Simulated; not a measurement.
# Zn2V4O8, PBE: a self-consistent calculation at fixed positions

Program: an electronic-structure code (development build), plane waves with its own PAW datasets. The cell is a known structure type with other elements put in, at an estimated volume. It was generated, and needn't be a real material.

## Input

Lengths are in Å, energies in eV and positions fractional. Keys for the starting density, mixing and convergence are left out.

```yaml
crystal:
  lattice:
    - [0.0, 4.171662, 4.171662]
    - [4.171662, 0.0, 4.171662]
    - [4.171662, 4.171662, 0.0]
  atoms:
    - { symbol: Zn, position: [0.0, 0.0, 0.0] }
    - { symbol: Zn, position: [0.25, 0.25, 0.25] }
    - { symbol: V, position: [0.625, 0.625, 0.625] }
    - { symbol: V, position: [0.125, 0.625, 0.625] }
    - { symbol: V, position: [0.625, 0.625, 0.125] }
    - { symbol: V, position: [0.625, 0.125, 0.625] }
    - { symbol: O, position: [0.394, 0.394, 0.394] }
    - { symbol: O, position: [0.432, 0.856, 0.856] }
    - { symbol: O, position: [0.394, 0.394, 0.818] }
    - { symbol: O, position: [0.856, 0.432, 0.856] }
    - { symbol: O, position: [0.818, 0.394, 0.394] }
    - { symbol: O, position: [0.856, 0.856, 0.856] }
    - { symbol: O, position: [0.394, 0.818, 0.394] }
    - { symbol: O, position: [0.856, 0.856, 0.432] }
kpoints:
  mp_grid: { grid: [4, 4, 4], shift: [0.0, 0.0, 0.0] }
magnetization:
  spin_polarized: false
scf:
  occupations: { method: fermi_dirac, width: 0.0599 }
  lower_state_search: "off"
hamiltonian:
  pseudopotentials: { kind: paw }
  xc: pbe
basis:
  ecutwfc: 420
```

## Result

- Free energy: -22832.6890 eV per cell, -1630.9064 eV per atom (its zero depends on the PAW datasets)
- Energy extrapolated to zero smearing: -22832.5983 eV per cell
- Valence electrons: 124
- k-points at the start of the run: 8
- Spin: not polarised

Electrons near each atom are the smooth valence density's integral over a sphere (radii in Å: Zn 1.40, V 1.40, O 0.95). The spheres may overlap, only waves up to 11 Å⁻¹ are summed, and the values aren't ionic charges.

| Atom | Electrons |
|---|---|
| Zn 1 | 11.32 |
| Zn 2 | 11.32 |
| V 3 | 13.45 |
| V 4 | 13.45 |
| V 5 | 13.45 |
| V 6 | 13.45 |
| O 7 | 5.80 |
| O 8 | 5.80 |
| O 9 | 5.80 |
| O 10 | 5.80 |
| O 11 | 5.80 |
| O 12 | 5.80 |
| O 13 | 5.80 |
| O 14 | 5.80 |

Long-wave Fourier components of the smooth valence density, as its integral over the cell times exp(-iG·r), in electrons:

| h k l | d, Å | Re | Im |
|---|---|---|---|
| 0 0 1 | 4.817 | -10.2 | 10.2 |
| 0 1 0 | 4.817 | -10.2 | 10.2 |
| 1 0 0 | 4.817 | -10.2 | 10.2 |
| 1 1 1 | 4.817 | -10.2 | -10.2 |
| 0 1 -1 | 2.950 | 18.6 | 0.00 |
| 1 0 -1 | 2.950 | 18.6 | 0.00 |
| 1 1 2 | 2.950 | 18.6 | 0.00 |
| 1 2 1 | 2.950 | 18.6 | 0.00 |
| 1 -1 0 | 2.950 | 18.6 | 0.00 |
| 2 1 1 | 2.950 | 18.6 | 0.00 |
| 1 1 -1 | 2.516 | 16.4 | -16.4 |
| 1 2 0 | 2.516 | 16.4 | 16.4 |
| 2 1 0 | 2.516 | 16.4 | 16.4 |
| 2 2 1 | 2.516 | 16.4 | -16.4 |

This state isn't known to be the ground state.
